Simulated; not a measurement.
# ErRh, PBE: a self-consistent calculation at fixed positions

Program: an electronic-structure code (development build), plane waves with its own PAW datasets. The cell is a known structure type with other elements put in, at an estimated volume. It was generated, and needn't be a real material.

## Input

Lengths are in Å, energies in eV and positions fractional. Keys for the starting density, mixing and convergence are left out.

```yaml
crystal:
  lattice:
    - [3.391664, 0.0, 0.0]
    - [0.0, 3.391664, 0.0]
    - [0.0, 0.0, 3.391664]
  atoms:
    - { symbol: Er, position: [0.0, 0.0, 0.0] }
    - { symbol: Rh, position: [0.5, 0.5, 0.5] }
kpoints:
  mp_grid: { grid: [5, 5, 5], shift: [0.0, 0.0, 0.0] }
magnetization:
  spin_polarized: false
scf:
  occupations: { method: fermi_dirac, width: 0.1067 }
  lower_state_search: "off"
hamiltonian:
  pseudopotentials: { kind: paw }
  xc: pbe
basis:
  ecutwfc: 420
```

## Result

- Free energy: -18490.2664 eV per cell, -9245.1332 eV per atom (its zero depends on the PAW datasets)
- Energy extrapolated to zero smearing: -18489.9582 eV per cell
- Valence electrons: 39
- k-points at the start of the run: 10
- Spin: not polarised

Electrons near each atom are the smooth valence density's integral over a sphere (radii in Å: Er 1.40, Rh 1.40). The spheres may overlap, only waves up to 11 Å⁻¹ are summed, and the values aren't ionic charges.

| Atom | Electrons |
|---|---|
| Er 1 | 20.14 |
| Rh 2 | 16.21 |

Long-wave Fourier components of the smooth valence density, as its integral over the cell times exp(-iG·r), in electrons:

| h k l | d, Å | Re | Im |
|---|---|---|---|
| 0 0 1 | 3.392 | 3.84 | 0.00 |
| 0 1 0 | 3.392 | 3.84 | 0.00 |
| 1 0 0 | 3.392 | 3.84 | 0.00 |
| 0 1 1 | 2.398 | 20.8 | 0.00 |
| 0 1 -1 | 2.398 | 20.8 | 0.00 |
| 1 0 1 | 2.398 | 20.8 | 0.00 |
| 1 0 -1 | 2.398 | 20.8 | 0.00 |
| 1 1 0 | 2.398 | 20.8 | 0.00 |
| 1 -1 0 | 2.398 | 20.8 | 0.00 |
| 1 1 1 | 1.958 | 3.58 | 0.00 |
| 1 1 -1 | 1.958 | 3.58 | 0.00 |
| 1 -1 1 | 1.958 | 3.58 | 0.00 |
| 1 -1 -1 | 1.958 | 3.58 | 0.00 |
| 0 0 2 | 1.696 | 13.2 | 0.00 |

This state isn't known to be the ground state.
